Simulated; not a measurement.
# I4F4O8, PBEsol: a self-consistent calculation at fixed positions

Program: an electronic-structure code (development build), plane waves with its own PAW datasets. The cell matches entry 4320644 of the Crystallography Open Database, at 0.997 times its volume per atom.

## Input

Lengths are in Å, energies in eV and positions fractional. Keys for the starting density, mixing and convergence are left out.

```yaml
crystal:
  lattice:
    - [5.436499, 0.0, 0.0]
    - [0.0, 5.661272, 0.0]
    - [0.0, 0.0, 7.682227]
  atoms:
    - { symbol: I, position: [0.20529, 0.6001, 0.16435] }
    - { symbol: I, position: [0.29471, 0.3999, 0.66435] }
    - { symbol: I, position: [0.70529, 0.8999, 0.83565] }
    - { symbol: I, position: [0.79471, 0.1001, 0.33565] }
    - { symbol: F, position: [0.3659, 0.3221, 0.0846] }
    - { symbol: F, position: [0.1341, 0.6779, 0.5846] }
    - { symbol: F, position: [0.8659, 0.1779, 0.9154] }
    - { symbol: F, position: [0.6341, 0.8221, 0.4154] }
    - { symbol: O, position: [0.9369, 0.4463, 0.2431] }
    - { symbol: O, position: [0.5631, 0.5537, 0.7431] }
    - { symbol: O, position: [0.4369, 0.0537, 0.7569] }
    - { symbol: O, position: [0.0631, 0.9463, 0.2569] }
    - { symbol: O, position: [0.1046, 0.6642, 0.9502] }
    - { symbol: O, position: [0.3954, 0.3358, 0.4502] }
    - { symbol: O, position: [0.6046, 0.8358, 0.0498] }
    - { symbol: O, position: [0.8954, 0.1642, 0.5498] }
kpoints:
  mp_grid: { grid: [4, 3, 3], shift: [0.0, 0.5, 0.0] }
magnetization:
  spin_polarized: false
scf:
  occupations: { method: methfessel_paxton, width: 0.0521 }
  lower_state_search: "off"
hamiltonian:
  pseudopotentials: { kind: paw }
  xc: pbesol
basis:
  ecutwfc: 420
```

## Result

- Free energy: -37397.5387 eV per cell, -2337.3462 eV per atom (its zero depends on the PAW datasets)
- Energy extrapolated to zero smearing: -37397.5387 eV per cell
- Valence electrons: 144
- k-points at the start of the run: 12
- Spin: not polarised

Electrons near each atom are the smooth valence density's integral over a sphere (radii in Å: I 1.40, F 0.96, O 0.95). The spheres may overlap, only waves up to 11 Å⁻¹ are summed, and the values aren't ionic charges.

| Atom | Electrons |
|---|---|
| I 1 | 15.94 |
| I 2 | 15.94 |
| I 3 | 15.94 |
| I 4 | 15.94 |
| F 5 | 6.71 |
| F 6 | 6.71 |
| F 7 | 6.71 |
| F 8 | 6.71 |
| O 9 | 5.75 |
| O 10 | 5.75 |
| O 11 | 5.75 |
| O 12 | 5.75 |
| O 13 | 5.73 |
| O 14 | 5.73 |
| O 15 | 5.73 |
| O 16 | 5.73 |

Long-wave Fourier components of the smooth valence density, as the integral over the cell of the density times exp(-iG·r), in electrons:

| h k l | d, Å | Re | Im |
|---|---|---|---|
| 0 1 1 | 4.557 | 0.00 | 13.0 |
| 0 1 -1 | 4.557 | 0.00 | 13.0 |
| 1 0 1 | 4.438 | 0.00 | -17.9 |
| 1 0 -1 | 4.438 | 0.00 | 17.9 |
| 1 1 0 | 3.921 | 0.00 | 43.3 |
| 1 -1 0 | 3.921 | 0.00 | 43.3 |
| 0 0 2 | 3.841 | -14.0 | 0.00 |
| 1 1 1 | 3.493 | -7.39 | -12.7 |
| 1 1 -1 | 3.493 | -7.39 | 12.7 |
| 1 -1 1 | 3.493 | -7.39 | 12.7 |
| 1 -1 -1 | 3.493 | -7.39 | -12.7 |
| 0 1 2 | 3.179 | 0.00 | 33.6 |
| 0 1 -2 | 3.179 | 0.00 | -33.6 |
| 1 0 2 | 3.137 | -41.5 | 0.00 |

This state isn't known to be the ground state.
